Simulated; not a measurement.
# Sr2F2Cu2As2, r2SCAN +U: a self-consistent calculation at fixed positions

Program: an electronic-structure code (development build), plane waves with its own PAW datasets. The cell is a known structure type with other elements put in, at an estimated volume. It was generated, and needn't be a real material.

## Input

Lengths are in Å, energies in eV and positions fractional. Keys for the starting density, mixing and convergence are left out.

```yaml
crystal:
  lattice:
    - [4.11168105, 0.0, 0.0]
    - [0.0, 4.11168105, 0.0]
    - [0.0, 0.0, 9.19051493]
  atoms:
    - { symbol: Sr, position: [0.25, 0.25, 0.3424] }
    - { symbol: Sr, position: [0.75, 0.75, 0.6576] }
    - { symbol: F, position: [0.25, 0.75, 0.5] }
    - { symbol: F, position: [0.75, 0.25, 0.5] }
    - { symbol: Cu, position: [0.25, 0.75, 0.0] }
    - { symbol: Cu, position: [0.75, 0.25, 0.0] }
    - { symbol: As, position: [0.75, 0.75, 0.1642] }
    - { symbol: As, position: [0.25, 0.25, 0.8358] }
kpoints:
  mp_grid: { grid: [5, 5, 2], shift: [0.5, 0.5, 0.5] }
magnetization:
  spin_polarized: true
scf:
  occupations: { method: fermi_dirac }
hamiltonian:
  pseudopotentials: { kind: paw }
  xc: r2scan
  hubbard:
    projectors: all-electron-ortho-atomic
    sites: [{ species: Cu, l: d, u_eff: 5.58 }]
basis:
  ecutwfc: 500
```

## Result

- Free energy: -31729.7203 eV per cell, -3966.2150 eV per atom (its zero depends on the PAW datasets)
- Energy extrapolated to zero smearing: -31729.6582 eV per cell
- Valence electrons: 102
- k-points at the start of the run: 6
- Spin: collinear, with every site's spin moment under 0.01 μB

Electrons near each atom are the smooth valence density's integral over a sphere (radii in Å: Sr 1.40, F 0.96, Cu 1.40, As 1.40). The spheres may overlap, only waves up to 11 Å⁻¹ are summed, and the values aren't ionic charges.

| Atom | Electrons |
|---|---|
| Sr 1 | 7.98 |
| Sr 2 | 7.98 |
| F 3 | 6.74 |
| F 4 | 6.74 |
| Cu 5 | 18.48 |
| Cu 6 | 18.48 |
| As 7 | 14.12 |
| As 8 | 14.12 |

Long-wave Fourier components of the smooth valence density, as its integral over the cell times exp(-iG·r), in electrons:

| h k l | d, Å | Re | Im |
|---|---|---|---|
| 0 0 1 | 9.191 | 28.0 | 0.00 |
| 0 0 2 | 4.595 | 29.2 | 0.00 |
| 0 1 1 | 3.753 | 10.0 | 0.00 |
| 0 1 -1 | 3.753 | -10.0 | 0.00 |
| 1 0 1 | 3.753 | 10.0 | 0.00 |
| 1 0 -1 | 3.753 | -10.0 | 0.00 |
| 0 1 2 | 3.064 | 26.6 | 0.00 |
| 0 1 -2 | 3.064 | -26.6 | 0.00 |
| 1 0 2 | 3.064 | 26.6 | 0.00 |
| 1 0 -2 | 3.064 | -26.6 | 0.00 |
| 0 0 3 | 3.063 | 7.23 | 0.00 |
| 1 1 0 | 2.907 | 11.1 | 0.00 |
| 1 -1 0 | 2.907 | -11.1 | 0.00 |
| 1 1 1 | 2.772 | 12.4 | 0.00 |

This state isn't known to be the ground state.
